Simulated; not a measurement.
# Fe2Ga, HSE06: a self-consistent calculation at fixed positions

Program: an electronic-structure code (development build), plane waves with its own PAW datasets. The cell is a crystal's, with a point defect. It was generated, and needn't be a real material.

## Input

Lengths are in Å, energies in eV and positions fractional. Keys for the starting density, mixing and convergence are left out.

```yaml
crystal:
  lattice:
    - [3.694577, -0.071433, -0.051192]
    - [-0.071433, 3.587485, -0.06806]
    - [-0.051192, -0.06806, 3.759352]
  atoms:
    - { symbol: Fe, position: [0.995583, 0.455485, 0.506995], spin: 4.0 }
    - { symbol: Fe, position: [0.491444, 0.497519, 0.01516], spin: 4.0 }
    - { symbol: Ga, position: [0.009482, 0.024965, 0.979077], spin: 0.0 }
kpoints:
  mp_grid: { grid: [3, 3, 3], shift: [0, 0, 0] }
magnetization:
  spin_polarized: true
scf:
  occupations: { method: fermi_dirac }
hamiltonian:
  pseudopotentials: { kind: paw }
  xc: hse06
basis:
  ecutwfc: 420
```

## Result

The hybrid ran on the mesh above. Its free energy and density were then corrected to a 5×5×5 mesh, by adding the change that a PBE run showed between the two meshes.

- Free energy: -12740.5226 eV per cell, -4246.8409 eV per atom (its zero depends on the PAW datasets)
- Valence electrons: 45
- k-points at the start of the run: 14
- Spin: collinear
- Total spin moment of the cell: about 6.5 μB

Electrons near each atom are the smooth valence density's integral over a sphere (radii in Å: Fe 1.40, Ga 1.40). The spheres may overlap, only waves up to 11 Å⁻¹ are summed, and the values aren't ionic charges. The spin moments are the program's own, from other spheres that don't overlap.

| Atom | Electrons | Spin moment, μB |
|---|---|---|
| Fe 1 | 15.41 | 3.28 |
| Fe 2 | 15.42 | 3.23 |
| Ga 3 | 12.36 | -0.04 |

Long-wave Fourier components of the smooth valence density, as its integral over the cell times exp(-iG·r), in electrons:

| h k l | d, Å | Re | Im |
|---|---|---|---|
| 0 0 1 | 3.756 | 10.0 | 0.69 |
| 1 0 0 | 3.691 | 10.0 | -0.94 |
| 0 1 0 | 3.583 | -14.5 | -5.23 |
| 1 0 -1 | 2.671 | -12.6 | -3.95 |
| 0 1 -1 | 2.643 | 7.55 | -0.24 |
| 1 -1 0 | 2.624 | 8.67 | 3.85 |
| 1 0 1 | 2.596 | -12.3 | 1.20 |
| 0 1 1 | 2.545 | 7.85 | 2.97 |
| 1 1 0 | 2.521 | 8.33 | -4.15 |
| 1 -1 1 | 2.159 | 24.7 | -1.47 |
| 1 -1 -1 | 2.144 | 25.0 | -0.92 |
| 1 1 -1 | 2.140 | 24.0 | 2.07 |
| 1 1 1 | 2.050 | 23.9 | 1.42 |
| 0 0 2 | 1.878 | 21.9 | -0.47 |

This state isn't known to be the ground state.
